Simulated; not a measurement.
# YTaCs2P6, a composed functional: a self-consistent calculation at fixed positions

Program: an electronic-structure code (development build), plane waves with its own PAW datasets. The cell is a known structure type with other elements put in, then strained and with its atoms displaced. It was generated, and needn't be a real material.

## Input

Lengths are in Å, energies in eV and positions fractional. Keys for the starting density, mixing and convergence are left out.

```yaml
crystal:
  lattice:
    - [-0.115752, 4.753766, 4.710868]
    - [4.762407, -0.083391, 4.678507]
    - [4.755393, 4.714391, -0.076377]
  atoms:
    - { symbol: "Y", position: [0.998673, 0.002194, 0.999373] }
    - { symbol: Ta, position: [0.493829, 0.500737, 0.499182] }
    - { symbol: Cs, position: [0.252172, 0.246875, 0.252222] }
    - { symbol: Cs, position: [0.735992, 0.756879, 0.745942] }
    - { symbol: P, position: [0.738434, 0.262232, 0.260508] }
    - { symbol: P, position: [0.241542, 0.738404, 0.270763] }
    - { symbol: P, position: [0.274785, 0.73348, 0.736281] }
    - { symbol: P, position: [0.74323, 0.261308, 0.749928] }
    - { symbol: P, position: [0.266066, 0.252749, 0.749095] }
    - { symbol: P, position: [0.744275, 0.734467, 0.260023] }
kpoints:
  mp_grid: { grid: [2, 2, 2], shift: [0, 0, 0] }
magnetization:
  spin_polarized: false
scf:
  occupations: { method: fermi_dirac, width: 0.011 }
hamiltonian:
  pseudopotentials: { kind: paw }
  xc:
    exchange: pbe
    correlation: pbe
    exx: { coeff: 0.283, omega: 0.291 }
basis:
  ecutwfc: 420
```

## Result

The hybrid ran on the mesh above. Its free energy and density were then corrected to a 3×3×3 mesh, by adding the change that a PBE run showed between the two meshes.

- Free energy: -29670.5524 eV per cell, -2967.0552 eV per atom (its zero depends on the PAW datasets)
- Valence electrons: 72
- k-points at the start of the run: 8
- Spin: not polarised

Electrons near each atom are the smooth valence density's integral over a sphere (radii in Å: Y 1.40, Ta 1.40, Cs 1.40, P 1.39). The spheres may overlap, only waves up to 11 Å⁻¹ are summed, and the values aren't ionic charges.

| Atom | Electrons |
|---|---|
| Y 1 | 9.57 |
| Ta 2 | 12.07 |
| Cs 3 | 6.77 |
| Cs 4 | 6.77 |
| P 5 | 4.54 |
| P 6 | 4.57 |
| P 7 | 4.56 |
| P 8 | 4.51 |
| P 9 | 4.61 |
| P 10 | 4.55 |

Long-wave Fourier components of the smooth valence density, as its integral over the cell times exp(-iG·r), in electrons:

| h k l | d, Å | Re | Im |
|---|---|---|---|
| 1 0 0 | 5.584 | -3.77 | -0.30 |
| 0 1 0 | 5.535 | -3.05 | -0.11 |
| 0 0 1 | 5.525 | -3.37 | 0.01 |
| 1 1 1 | 5.408 | -2.28 | -0.40 |
| 0 1 1 | 4.815 | 13.1 | -0.52 |
| 1 0 1 | 4.774 | 13.0 | -0.44 |
| 1 1 0 | 4.732 | 13.1 | 0.09 |
| 1 -1 0 | 3.435 | 16.9 | 0.58 |
| 1 0 -1 | 3.414 | 16.8 | 1.27 |
| 0 1 -1 | 3.377 | 16.6 | -0.86 |
| 1 1 2 | 3.347 | 16.4 | 0.77 |
| 2 1 1 | 3.345 | 16.3 | 0.96 |
| 1 2 1 | 3.337 | 16.4 | 0.17 |
| 1 -1 -1 | 2.933 | -0.10 | -0.21 |

This state isn't known to be the ground state.
